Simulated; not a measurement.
# S5In2Ti2, PBE +U: a self-consistent calculation at fixed positions

Program: an electronic-structure code (development build), plane waves with its own PAW datasets. The cell is a known structure type with other elements put in, at an estimated volume. It was generated, and needn't be a real material.

## Input

Lengths are in Å, energies in eV and positions fractional. Keys for the starting density, mixing and convergence are left out.

```yaml
crystal:
  lattice:
    - [3.861483, 0.0, 0.0]
    - [-1.930741, 1.114715, 15.46933]
    - [1.930741, -3.344144, 0.0]
  atoms:
    - { symbol: S, position: [0.607, 0.821, 0.607] }
    - { symbol: S, position: [0.469, 0.407, 0.469] }
    - { symbol: S, position: [0.744, 0.232, 0.744] }
    - { symbol: S, position: [0.005, 0.015, 0.005] }
    - { symbol: S, position: [0.868, 0.604, 0.868] }
    - { symbol: In, position: [0.106, 0.318, 0.106] }
    - { symbol: In, position: [0.921, 0.763, 0.921] }
    - { symbol: Ti, position: [0.691, 0.073, 0.691], spin: 1.0 }
    - { symbol: Ti, position: [0.521, 0.563, 0.521], spin: -1.0 }
kpoints:
  mp_grid: { grid: [5, 2, 5], shift: [0.5, 0.5, 0.5] }
magnetization:
  spin_polarized: true
scf:
  occupations: { method: fermi_dirac }
hamiltonian:
  pseudopotentials: { kind: paw }
  xc: pbe
  hubbard:
    sites: [{ species: Ti, l: d, u_eff: 4.98 }]
    projectors: all-electron-ortho-atomic
basis:
  ecutwfc: 420
```

## Result

- Free energy: -20705.0265 eV per cell, -2300.5585 eV per atom (its zero depends on the PAW datasets)
- Energy extrapolated to zero smearing: -20705.0006 eV per cell
- Valence electrons: 80
- k-points at the start of the run: 25 (the crystal's symmetry wasn't imposed)
- Spin: collinear
- Total spin moment of the cell: about -0.4 μB

Electrons near each atom are the smooth valence density's integral over a sphere (radii in Å: S 1.32, In 1.40, Ti 1.40). The spheres may overlap, only waves up to 11 Å⁻¹ are summed, and the values aren't ionic charges. The spin moments are the program's own, from other spheres that don't overlap.

| Atom | Electrons | Spin moment, μB |
|---|---|---|
| S 1 | 5.45 | -0.01 |
| S 2 | 5.44 | 0.01 |
| S 3 | 5.44 | -0.02 |
| S 4 | 5.51 | -0.09 |
| S 5 | 5.72 | 0.01 |
| In 6 | 11.45 | 0.00 |
| In 7 | 11.70 | -0.01 |
| Ti 8 | 10.84 | 1.29 |
| Ti 9 | 11.15 | -1.42 |

Long-wave Fourier components of the smooth valence density, as its integral over the cell times exp(-iG·r), in electrons:

| h k l | d, Å | Re | Im |
|---|---|---|---|
| 0 1 0 | 15.469 | -5.00 | -0.38 |
| 0 2 0 | 7.735 | -4.67 | -3.91 |
| 0 3 0 | 5.156 | 6.83 | -5.87 |
| 0 4 0 | 3.867 | 5.22 | -31.2 |
| 0 0 1 | 3.336 | 2.64 | 14.0 |
| 1 0 0 | 3.336 | 2.64 | 14.0 |
| 1 -1 1 | 3.336 | 2.68 | -13.9 |
| 0 1 -1 | 3.310 | 11.6 | -7.49 |
| 1 -1 0 | 3.310 | 11.6 | 7.50 |
| 1 0 1 | 3.310 | 11.7 | -7.47 |
| 0 1 1 | 3.213 | -0.47 | 7.61 |
| 1 1 0 | 3.213 | -0.46 | 7.60 |
| 1 -2 1 | 3.213 | -0.45 | -7.56 |
| 0 2 -1 | 3.146 | -25.2 | 5.72 |

A later search on this cell and these settings reached a state 1.5 meV per atom lower, so the state above isn't the ground state.
